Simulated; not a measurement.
# Na2As4Sb2K3, PBEsol: a self-consistent calculation at fixed positions

Program: an electronic-structure code (development build), plane waves with its own PAW datasets. The cell is a crystal's, with a point defect. It was generated, and needn't be a real material.

## Input

Lengths are in Å, energies in eV and positions fractional. Keys for the starting density, mixing and convergence are left out.

```yaml
crystal:
  lattice:
    - [0.010706, 0.21337, 7.027447]
    - [7.070158, -0.022033, 0.010687]
    - [3.504852, 7.568467, -3.267922]
  atoms:
    - { symbol: Na, position: [0.257884, 0.995755, 0.016302] }
    - { symbol: Na, position: [0.75136, 0.000478, 0.994843] }
    - { symbol: As, position: [0.592029, 0.615166, 0.202027] }
    - { symbol: As, position: [0.399279, 0.383208, 0.803998] }
    - { symbol: As, position: [0.890985, 0.835178, 0.788829] }
    - { symbol: As, position: [0.096518, 0.189463, 0.195806] }
    - { symbol: Sb, position: [0.72901, 0.494341, 0.997421] }
    - { symbol: Sb, position: [0.2378, 0.498106, 0.987212] }
    - { symbol: K, position: [0.808004, 0.422592, 0.637236] }
    - { symbol: K, position: [0.688549, 0.071069, 0.3594] }
    - { symbol: K, position: [0.324599, 0.942463, 0.6462] }
kpoints:
  mp_grid: { grid: [3, 3, 3], shift: [0.0, 0.0, 0.5] }
magnetization:
  spin_polarized: false
scf:
  occupations: { method: fermi_dirac }
  lower_state_search: "off"
hamiltonian:
  pseudopotentials: { kind: paw }
  xc: pbesol
basis:
  ecutwfc: 420
```

## Result

- Free energy: -39570.4366 eV per cell, -3597.3124 eV per atom (its zero depends on the PAW datasets)
- Energy extrapolated to zero smearing: -39570.3872 eV per cell
- Valence electrons: 135
- k-points at the start of the run: 14
- Spin: not polarised

Electrons near each atom are the smooth valence density's integral over a sphere (radii in Å: Na 1.40, As 1.40, Sb 1.40, K 1.40). The spheres may overlap, only waves up to 11 Å⁻¹ are summed, and the values aren't ionic charges.

| Atom | Electrons |
|---|---|
| Na 1 | 8.28 |
| Na 2 | 8.29 |
| As 3 | 13.90 |
| As 4 | 14.00 |
| As 5 | 13.88 |
| As 6 | 13.92 |
| Sb 7 | 13.02 |
| Sb 8 | 13.03 |
| K 9 | 7.81 |
| K 10 | 7.82 |
| K 11 | 7.81 |

Long-wave Fourier components of the smooth valence density, as its integral over the cell times exp(-iG·r), in electrons:

| h k l | d, Å | Re | Im |
|---|---|---|---|
| 0 0 1 | 7.675 | 45.8 | 7.12 |
| 1 0 0 | 6.536 | -5.23 | 7.54 |
| 0 1 0 | 6.438 | -10.8 | -5.55 |
| 0 1 1 | 6.406 | -25.0 | -3.72 |
| 1 0 -1 | 6.238 | -3.75 | -7.69 |
| 1 1 0 | 4.989 | 2.59 | -6.27 |
| 1 -1 -1 | 4.972 | 1.19 | 6.77 |
| 1 -1 0 | 4.268 | 31.3 | -1.10 |
| 1 0 1 | 4.261 | 3.55 | -3.46 |
| 1 1 1 | 4.260 | -31.2 | 3.17 |
| 0 1 -1 | 4.158 | -6.04 | 3.90 |
| 0 1 2 | 4.132 | -3.46 | 1.02 |
| 1 1 -1 | 4.110 | 32.6 | 3.61 |
| 1 -1 -2 | 4.084 | -26.1 | -5.28 |

This state isn't known to be the ground state.
